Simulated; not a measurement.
# Si2DyAu2, r2SCAN +U: a self-consistent calculation at fixed positions

Program: an electronic-structure code (development build), plane waves with its own PAW datasets. The cell is strained, with displaced atoms. It was generated, and needn't be a real material.

## Input

Lengths are in Å, energies in eV and positions fractional. Keys for the starting density, mixing and convergence are left out.

```yaml
crystal:
  lattice:
    - [-0.01543, 4.11768, 0.022227]
    - [4.179779, -0.01543, 0.010854]
    - [2.069115, 2.024382, -4.9507]
  atoms:
    - { symbol: Si, position: [0.372241, 0.383994, 0.23809] }
    - { symbol: Si, position: [0.570428, 0.581979, 0.829895] }
    - { symbol: Dy, position: [0.961752, 0.971707, 0.012847] }
    - { symbol: Au, position: [0.742018, 0.225114, 0.515102] }
    - { symbol: Au, position: [0.301151, 0.755568, 0.490023] }
kpoints:
  mp_grid: { grid: [5, 5, 4], shift: [0.5, 0.0, 0.5] }
magnetization:
  spin_polarized: false
scf:
  occupations: { method: fermi_dirac }
hamiltonian:
  pseudopotentials: { kind: paw }
  xc: r2scan
  hubbard:
    projectors: all-electron-ortho-atomic
    sites: [{ species: Dy, l: f, u_eff: 7.11 }]
basis:
  ecutwfc: 500
```

## Result

- Free energy: -38219.1007 eV per cell, -7643.8201 eV per atom (its zero depends on the PAW datasets)
- Energy extrapolated to zero smearing: -38219.0739 eV per cell
- Valence electrons: 66
- k-points at the start of the run: 50
- Spin: not polarised

Electrons near each atom are the smooth valence density's integral over a sphere (radii in Å: Si 1.40, Dy 1.40, Au 1.40). The spheres may overlap, only waves up to 11 Å⁻¹ are summed, and the values aren't ionic charges.

| Atom | Electrons |
|---|---|
| Si 1 | 4.11 |
| Si 2 | 3.86 |
| Dy 3 | 18.05 |
| Au 4 | 18.16 |
| Au 5 | 18.18 |

Eigenvalues of the Hubbard occupation matrices (for one spin):

- Dy 3 4f: 0.00 0.00 0.98 0.98 0.99 0.99 1.00

Long-wave Fourier components of the smooth valence density, as its integral over the cell times exp(-iG·r), in electrons:

| h k l | d, Å | Re | Im |
|---|---|---|---|
| 0 0 1 | 4.967 | -13.4 | -1.16 |
| 0 1 0 | 3.860 | 14.2 | 2.48 |
| 0 1 1 | 3.845 | 11.3 | 1.74 |
| 1 0 0 | 3.818 | 6.25 | 3.70 |
| 1 0 1 | 3.789 | 14.5 | 1.99 |
| 1 -1 0 | 2.944 | -7.89 | 5.46 |
| 1 1 1 | 2.922 | -8.53 | 6.36 |
| 0 1 -1 | 2.602 | 7.83 | 2.75 |
| 1 0 -1 | 2.594 | 16.4 | 3.06 |
| 0 1 2 | 2.589 | 10.5 | 0.05 |
| 1 0 2 | 2.567 | 11.1 | 0.90 |
| 1 -1 -1 | 2.537 | 30.6 | -1.79 |
| 1 1 0 | 2.531 | 29.5 | 3.23 |
| 1 -1 1 | 2.528 | 30.8 | -4.42 |

This state isn't known to be the ground state.
